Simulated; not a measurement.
# Rb2F2O4P2, r2SCAN: a self-consistent calculation at fixed positions

Program: an electronic-structure code (development build), plane waves with its own PAW datasets. The cell is a known structure type with other elements put in, at an estimated volume. It was generated, and needn't be a real material.

## Input

Lengths are in Å, energies in eV and positions fractional. Keys for the starting density, mixing and convergence are left out.

```yaml
crystal:
  lattice:
    - [6.995322, 0.0, 0.0]
    - [0.0, 5.72247, 0.0]
    - [-1.391242, 0.0, 4.511105]
  atoms:
    - { symbol: Rb, position: [0.2854, 0.25, 0.1543] }
    - { symbol: Rb, position: [0.7146, 0.75, 0.8457] }
    - { symbol: F, position: [0.877, 0.25, 0.766] }
    - { symbol: F, position: [0.123, 0.75, 0.234] }
    - { symbol: O, position: [0.6976, 0.0422, 0.3319] }
    - { symbol: O, position: [0.3024, 0.5422, 0.6681] }
    - { symbol: O, position: [0.3024, 0.9578, 0.6681] }
    - { symbol: O, position: [0.6976, 0.4578, 0.3319] }
    - { symbol: P, position: [0.8305, 0.25, 0.4221] }
    - { symbol: P, position: [0.1695, 0.75, 0.5779] }
kpoints:
  mp_grid: { grid: [3, 3, 4], shift: [0.5, 0.5, 0.0] }
magnetization:
  spin_polarized: false
scf:
  occupations: { method: fermi_dirac, width: 0.0202 }
  lower_state_search: "off"
hamiltonian:
  pseudopotentials: { kind: paw }
  xc: r2scan
basis:
  ecutwfc: 500
```

## Result

- Free energy: -11971.7333 eV per cell, -1197.1733 eV per atom (its zero depends on the PAW datasets)
- Energy extrapolated to zero smearing: -11971.7241 eV per cell
- Valence electrons: 66
- k-points at the start of the run: 14
- Spin: not polarised

Electrons near each atom are the smooth valence density's integral over a sphere (radii in Å: Rb 1.40, F 0.96, O 0.95, P 1.39). The spheres may overlap, only waves up to 11 Å⁻¹ are summed, and the values aren't ionic charges.

| Atom | Electrons |
|---|---|
| Rb 1 | 7.48 |
| Rb 2 | 7.48 |
| F 3 | 6.87 |
| F 4 | 6.87 |
| O 5 | 5.88 |
| O 6 | 5.88 |
| O 7 | 5.88 |
| O 8 | 5.88 |
| P 9 | 8.80 |
| P 10 | 8.80 |

Long-wave Fourier components of the smooth valence density, as its integral over the cell times exp(-iG·r), in electrons:

| h k l | d, Å | Re | Im |
|---|---|---|---|
| 1 0 0 | 6.685 | 2.46 | 0.00 |
| 0 0 1 | 4.511 | -7.52 | 0.00 |
| 1 0 -1 | 4.386 | -1.41 | 0.00 |
| 1 1 0 | 4.347 | 7.01 | 0.00 |
| 1 -1 0 | 4.347 | -7.01 | 0.00 |
| 0 1 1 | 3.543 | -3.28 | 0.00 |
| 0 1 -1 | 3.543 | 3.28 | 0.00 |
| 1 1 -1 | 3.481 | -20.7 | 0.00 |
| 1 -1 -1 | 3.481 | 20.7 | 0.00 |
| 2 0 0 | 3.342 | -25.6 | 0.00 |
| 1 0 1 | 3.314 | 3.04 | 0.00 |
| 2 0 -1 | 3.169 | 20.8 | 0.00 |
| 2 1 0 | 2.886 | 13.5 | 0.00 |
| 2 -1 0 | 2.886 | -13.5 | 0.00 |

This state isn't known to be the ground state.
